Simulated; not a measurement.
# OsO2K2Cl4, PBEsol: a self-consistent calculation at fixed positions

Program: an electronic-structure code (development build), plane waves with its own PAW datasets. The cell matches entry 1010629 of the Crystallography Open Database, at 1.030 times its volume per atom.

## Input

Lengths are in Å, energies in eV and positions fractional. Keys for the starting density, mixing and convergence are left out.

```yaml
crystal:
  lattice:
    - [-3.53002, 3.53002, 4.418838]
    - [3.53002, -3.53002, 4.418838]
    - [3.53002, 3.53002, -4.418838]
  atoms:
    - { symbol: Os, position: [0.0, 0.0, 0.0] }
    - { symbol: O, position: [0.212, 0.212, 0.0] }
    - { symbol: O, position: [0.788, 0.788, 0.0] }
    - { symbol: K, position: [0.75, 0.25, 0.5] }
    - { symbol: K, position: [0.25, 0.75, 0.5] }
    - { symbol: Cl, position: [0.23, 0.23, 0.46] }
    - { symbol: Cl, position: [0.23, 0.77, 0.0] }
    - { symbol: Cl, position: [0.77, 0.77, 0.54] }
    - { symbol: Cl, position: [0.77, 0.23, 0.0] }
kpoints:
  mp_grid: { grid: [3, 3, 4], shift: [0.0, 0.0, 0.5] }
magnetization:
  spin_polarized: false
scf:
  occupations: { method: fermi_dirac }
  lower_state_search: "off"
hamiltonian:
  pseudopotentials: { kind: paw }
  xc: pbesol
basis:
  ecutwfc: 420
```

## Result

- Free energy: -19653.6808 eV per cell, -2183.7423 eV per atom (its zero depends on the PAW datasets)
- Energy extrapolated to zero smearing: -19653.6709 eV per cell
- Valence electrons: 74
- k-points at the start of the run: 12
- Spin: not polarised

Electrons near each atom are the smooth valence density's integral over a sphere (radii in Å: Os 1.40, O 0.95, K 1.40, Cl 1.28). The spheres may overlap, only waves up to 11 Å⁻¹ are summed, and the values aren't ionic charges.

| Atom | Electrons |
|---|---|
| Os 1 | 15.45 |
| O 2 | 5.50 |
| O 3 | 5.50 |
| K 4 | 7.79 |
| K 5 | 7.79 |
| Cl 6 | 6.29 |
| Cl 7 | 6.29 |
| Cl 8 | 6.29 |
| Cl 9 | 6.29 |

Long-wave Fourier components of the smooth valence density, as its integral over the cell times exp(-iG·r), in electrons:

| h k l | d, Å | Re | Im |
|---|---|---|---|
| 0 1 0 | 5.516 | 18.5 | 0.00 |
| 0 1 -1 | 5.516 | 18.5 | 0.00 |
| 1 0 0 | 5.516 | 18.5 | 0.00 |
| 1 0 -1 | 5.516 | 18.5 | 0.00 |
| 0 0 1 | 4.992 | 9.86 | 0.00 |
| 1 -1 0 | 4.992 | 9.86 | 0.00 |
| 1 1 -1 | 4.419 | 9.93 | 0.00 |
| 1 -1 1 | 3.530 | 14.8 | 0.00 |
| 1 -1 -1 | 3.530 | 14.8 | 0.00 |
| 0 2 -1 | 3.309 | 12.5 | 0.00 |
| 2 0 -1 | 3.309 | 12.5 | 0.00 |
| 1 1 0 | 3.309 | 12.5 | 0.00 |
| 1 1 -2 | 3.309 | 12.5 | 0.00 |
| 0 1 -2 | 2.973 | 9.07 | 0.00 |

This state isn't known to be the ground state.
